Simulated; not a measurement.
# Tl3Y3Mg3, r2SCAN: a self-consistent calculation at fixed positions

Program: an electronic-structure code (development build), plane waves with its own PAW datasets. The cell is disordered. It was generated, and needn't be a real material.

## Input

Lengths are in Å, energies in eV and positions fractional. Keys for the starting density, mixing and convergence are left out.

```yaml
crystal:
  lattice:
    - [5.081807, -0.378475, 0.606587]
    - [-0.390725, 6.855344, 0.784642]
    - [1.062424, -1.504147, 6.545559]
  atoms:
    - { symbol: Tl, position: [0.698412, 0.035393, 0.326635] }
    - { symbol: Tl, position: [0.874906, 0.91512, 0.914983] }
    - { symbol: "Y", position: [0.344449, 0.194338, 0.981228] }
    - { symbol: "Y", position: [0.29953, 0.734745, 0.070896] }
    - { symbol: "Y", position: [0.903, 0.469238, 0.836279] }
    - { symbol: Tl, position: [0.009968, 0.381536, 0.375689] }
    - { symbol: Mg, position: [0.684599, 0.623757, 0.285013] }
    - { symbol: Mg, position: [0.208239, 0.139503, 0.576798] }
    - { symbol: Mg, position: [0.023306, 0.763084, 0.521352] }
kpoints:
  mp_grid: { grid: [4, 3, 3], shift: [0.5, 0.0, 0.0] }
magnetization:
  spin_polarized: false
scf:
  occupations: { method: fermi_dirac }
  lower_state_search: "off"
hamiltonian:
  pseudopotentials: { kind: paw }
  xc: r2scan
basis:
  ecutwfc: 500
```

## Result

- Free energy: -51731.3009 eV per cell, -5747.9223 eV per atom (its zero depends on the PAW datasets)
- Energy extrapolated to zero smearing: -51731.2050 eV per cell
- Valence electrons: 102
- k-points at the start of the run: 18
- Spin: not polarised

Electrons near each atom are the smooth valence density's integral over a sphere (radii in Å: Tl 1.40, Y 1.40, Mg 1.40). The spheres may overlap, only waves up to 11 Å⁻¹ are summed, and the values aren't ionic charges.

| Atom | Electrons |
|---|---|
| Tl 1 | 11.48 |
| Tl 2 | 11.65 |
| Y 3 | 8.91 |
| Y 4 | 8.95 |
| Y 5 | 8.95 |
| Tl 6 | 11.62 |
| Mg 7 | 9.07 |
| Mg 8 | 9.08 |
| Mg 9 | 9.14 |

Long-wave Fourier components of the smooth valence density, as the integral over the cell of the density times exp(-iG·r), in electrons:

| h k l | d, Å | Re | Im |
|---|---|---|---|
| 0 1 0 | 6.837 | 5.73 | 2.85 |
| 0 0 1 | 6.491 | -0.59 | -10.6 |
| 0 1 -1 | 4.935 | -1.98 | 1.94 |
| 1 0 0 | 4.901 | 20.8 | 4.74 |
| 1 0 1 | 4.560 | -2.52 | 8.77 |
| 0 1 1 | 4.508 | 5.65 | 8.63 |
| 1 -1 0 | 4.156 | 3.43 | -3.39 |
| 1 -1 1 | 4.073 | 16.0 | 7.73 |
| 1 1 0 | 3.830 | -15.7 | 0.90 |
| 1 1 1 | 3.565 | 4.34 | 4.45 |
| 1 0 -1 | 3.479 | -19.5 | -9.73 |
| 0 2 0 | 3.418 | -1.79 | -4.82 |
| 0 0 2 | 3.246 | 10.4 | 17.3 |
| 0 2 -1 | 3.144 | 8.14 | 4.95 |

This state isn't known to be the ground state.
